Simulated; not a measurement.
# Ni4As4S4, PBE: a self-consistent calculation at fixed positions

Program: an electronic-structure code (development build), plane waves with its own PAW datasets. The cell is strained, with displaced atoms. It was generated, and needn't be a real material.

## Input

Lengths are in Å, energies in eV and positions fractional. Keys for the starting density, mixing and convergence are left out.

```yaml
crystal:
  lattice:
    - [5.641656, 0.005563, -0.010434]
    - [0.005563, 5.599304, -0.024905]
    - [-0.010434, -0.024905, 5.6136]
  atoms:
    - { symbol: Ni, position: [0.014194, 0.029506, 0.018562] }
    - { symbol: Ni, position: [0.52014, 0.999002, 0.543262] }
    - { symbol: Ni, position: [0.498813, 0.510438, 0.95921] }
    - { symbol: Ni, position: [0.970215, 0.452948, 0.456939] }
    - { symbol: As, position: [0.673056, 0.667721, 0.667708] }
    - { symbol: As, position: [0.830202, 0.369357, 0.073097] }
    - { symbol: As, position: [0.09634, 0.844461, 0.394305] }
    - { symbol: As, position: [0.36076, 0.104595, 0.934606] }
    - { symbol: S, position: [0.41375, 0.406848, 0.399665] }
    - { symbol: S, position: [0.13735, 0.619186, 0.873256] }
    - { symbol: S, position: [0.894731, 0.120095, 0.623269] }
    - { symbol: S, position: [0.612584, 0.824762, 0.093492] }
kpoints:
  mp_grid: { grid: [3, 3, 3], shift: [0.5, 0.0, 0.0] }
magnetization:
  spin_polarized: false
scf:
  occupations: { method: fermi_dirac }
  lower_state_search: "off"
hamiltonian:
  pseudopotentials: { kind: paw }
  xc: pbe
basis:
  ecutwfc: 420
```

## Result

- Free energy: -46390.9183 eV per cell, -3865.9099 eV per atom (its zero depends on the PAW datasets)
- Energy extrapolated to zero smearing: -46390.8298 eV per cell
- Valence electrons: 156
- k-points at the start of the run: 14
- Spin: not polarised

Electrons near each atom are the smooth valence density's integral over a sphere (radii in Å: Ni 1.38, As 1.40, S 1.32). The spheres may overlap, only waves up to 11 Å⁻¹ are summed, and the values aren't ionic charges.

| Atom | Electrons |
|---|---|
| Ni 1 | 18.25 |
| Ni 2 | 17.86 |
| Ni 3 | 18.83 |
| Ni 4 | 18.01 |
| As 5 | 14.49 |
| As 6 | 14.42 |
| As 7 | 14.08 |
| As 8 | 14.41 |
| S 9 | 5.26 |
| S 10 | 5.40 |
| S 11 | 5.60 |
| S 12 | 5.65 |

Long-wave Fourier components of the smooth valence density, as the integral over the cell of the density times exp(-iG·r), in electrons:

| h k l | d, Å | Re | Im |
|---|---|---|---|
| 1 0 0 | 5.642 | 1.53 | 8.99 |
| 0 0 1 | 5.613 | 7.47 | 6.25 |
| 0 1 0 | 5.599 | 0.92 | -0.44 |
| 1 0 -1 | 3.987 | -2.11 | 17.6 |
| 0 1 -1 | 3.982 | 3.68 | -17.9 |
| 1 1 0 | 3.978 | 0.08 | -24.1 |
| 1 0 1 | 3.972 | -10.5 | -27.6 |
| 1 -1 0 | 3.970 | 1.34 | -12.8 |
| 0 1 1 | 3.947 | -6.27 | -15.0 |
| 1 1 -1 | 3.259 | 33.0 | 1.63 |
| 1 -1 1 | 3.247 | 31.8 | 7.77 |
| 1 -1 -1 | 3.236 | 39.8 | -15.3 |
| 1 1 1 | 3.232 | 39.0 | -22.4 |
| 2 0 0 | 2.821 | 44.0 | -0.37 |

This state isn't known to be the ground state. Spin polarisation was switched off, and a magnetic state may lie much lower.
